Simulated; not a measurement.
# NdS2Rb, PBE with spin-orbit coupling: a self-consistent calculation at fixed positions

Program: an electronic-structure code (development build), plane waves with its own PAW datasets. The cell is a known structure type with other elements put in, at an estimated volume. It was generated, and needn't be a real material.

## Input

Lengths are in Å, energies in eV and positions fractional. Keys for the starting density, mixing and convergence are left out.

```yaml
crystal:
  lattice:
    - [2.11884784, 3.66995083, 0.0]
    - [-2.11884784, 3.66995083, 0.0]
    - [0.0, -2.44663322, 7.59673571]
  atoms:
    - { symbol: Nd, position: [0.5, 0.5, 0.5], spin: 3, spin_axis: [0.0, -0.30656, 0.95185] }
    - { symbol: S, position: [0.2334, 0.2334, 0.7002] }
    - { symbol: S, position: [0.7666, 0.7666, 0.2998] }
    - { symbol: Rb, position: [0.0, 0.0, 0.0] }
kpoints:
  mp_grid: { grid: [5, 5, 3], shift: [0.0, 0.0, 0.0] }
magnetization:
  noncollinear: true
  spin_orbit: true
scf:
  occupations: { method: fermi_dirac }
hamiltonian:
  pseudopotentials: { kind: paw_fr }
  xc: pbe
basis:
  ecutwfc: 420
```

## Result

- Free energy: -12417.4631 eV per cell, -3104.3658 eV per atom (its zero depends on the PAW datasets)
- Energy extrapolated to zero smearing: -12417.4429 eV per cell
- Valence electrons: 35
- k-points at the start of the run: 24
- Spin: spinor wavefunctions
- Total spin moment of the cell: about (0.0, -2.9, -0.4) μB

Electrons near each atom are the smooth valence density's integral over a sphere (radii in Å: Nd 1.40, S 1.32, Rb 1.40). The spheres may overlap, only waves up to 11 Å⁻¹ are summed, and the values aren't ionic charges. The spin moments are the program's own, under a smooth weight round each atom that overlaps its neighbours', so an atom can show some of a neighbour's spin and they needn't add up to the total.

| Atom | Electrons | Spin moment (x, y, z), μB |
|---|---|---|
| Nd 1 | 11.44 | 0.00, -2.76, -0.36 |
| S 2 | 5.34 | 0.00, 0.04, 0.01 |
| S 3 | 5.34 | 0.00, 0.04, 0.01 |
| Rb 4 | 7.48 | 0.00, 0.00, 0.00 |

Long-wave Fourier components of the smooth valence density, as its integral over the cell times exp(-iG·r), in electrons:

| h k l | d, Å | Re | Im |
|---|---|---|---|
| 0 0 1 | 7.597 | -7.70 | 0.00 |
| 0 0 2 | 3.798 | 7.63 | 0.00 |
| 1 0 0 | 3.623 | -2.07 | 0.00 |
| 0 1 0 | 3.623 | -2.07 | 0.00 |
| 1 1 -1 | 3.623 | -2.07 | 0.00 |
| 1 0 -1 | 3.493 | 6.06 | 0.00 |
| 0 1 -1 | 3.493 | 6.06 | 0.00 |
| 1 1 0 | 3.493 | 6.06 | 0.00 |
| 0 1 1 | 3.085 | 16.3 | 0.00 |
| 1 0 1 | 3.085 | 16.3 | 0.00 |
| 1 1 -2 | 3.085 | 16.3 | 0.00 |
| 1 0 -2 | 2.858 | 0.18 | 0.00 |
| 0 1 -2 | 2.858 | 0.18 | 0.00 |
| 1 1 1 | 2.858 | 0.18 | 0.00 |

This state isn't known to be the ground state. An open f shell has many self-consistent states, and a run often ends in a higher one.
